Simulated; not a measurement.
# Ru2Te4, r2SCAN: a self-consistent calculation at fixed positions

Program: an electronic-structure code (development build), plane waves with its own PAW datasets. The cell is a known structure type with other elements put in, at an estimated volume. It was generated, and needn't be a real material.

## Input

Lengths are in Å, energies in eV and positions fractional. Keys for the starting density, mixing and convergence are left out.

```yaml
crystal:
  lattice:
    - [3.959094, 0.0, 0.0]
    - [0.0, 5.406275, 0.0]
    - [0.0, 0.0, 6.423074]
  atoms:
    - { symbol: Ru, position: [0.0, 0.0, 0.0] }
    - { symbol: Ru, position: [0.5, 0.5, 0.5] }
    - { symbol: Te, position: [0.0, 0.22, 0.36] }
    - { symbol: Te, position: [0.5, 0.28, 0.86] }
    - { symbol: Te, position: [0.0, 0.78, 0.64] }
    - { symbol: Te, position: [0.5, 0.72, 0.14] }
kpoints:
  mp_grid: { grid: [5, 4, 3], shift: [0.0, 0.0, 0.5] }
magnetization:
  spin_polarized: false
scf:
  occupations: { method: fermi_dirac, width: 0.0312 }
  lower_state_search: "off"
hamiltonian:
  pseudopotentials: { kind: paw }
  xc: r2scan
basis:
  ecutwfc: 500
```

## Result

- Free energy: -39763.0076 eV per cell, -6627.1679 eV per atom (its zero depends on the PAW datasets)
- Energy extrapolated to zero smearing: -39763.0076 eV per cell
- Valence electrons: 96
- k-points at the start of the run: 18
- Spin: not polarised

Electrons near each atom are the smooth valence density's integral over a sphere (radii in Å: Ru 1.40, Te 1.40). The spheres may overlap, only waves up to 11 Å⁻¹ are summed, and the values aren't ionic charges.

| Atom | Electrons |
|---|---|
| Ru 1 | 15.37 |
| Ru 2 | 15.37 |
| Te 3 | 14.20 |
| Te 4 | 14.20 |
| Te 5 | 14.20 |
| Te 6 | 14.20 |

Long-wave Fourier components of the smooth valence density, as its integral over the cell times exp(-iG·r), in electrons:

| h k l | d, Å | Re | Im |
|---|---|---|---|
| 0 1 1 | 4.136 | 18.8 | 0.00 |
| 0 1 -1 | 4.136 | 18.8 | 0.00 |
| 1 0 1 | 3.370 | -4.79 | 0.00 |
| 1 0 -1 | 3.370 | -4.79 | 0.00 |
| 0 0 2 | 3.212 | 13.3 | 0.00 |
| 1 1 0 | 3.194 | 27.9 | 0.00 |
| 1 -1 0 | 3.194 | 27.9 | 0.00 |
| 1 1 1 | 2.860 | -27.1 | 0.00 |
| 1 1 -1 | 2.860 | 27.1 | 0.00 |
| 1 -1 1 | 2.860 | 27.1 | 0.00 |
| 1 -1 -1 | 2.860 | -27.1 | 0.00 |
| 0 1 2 | 2.761 | 33.5 | 0.00 |
| 0 1 -2 | 2.761 | -33.5 | 0.00 |
| 0 2 0 | 2.703 | -14.3 | 0.00 |

This state isn't known to be the ground state.
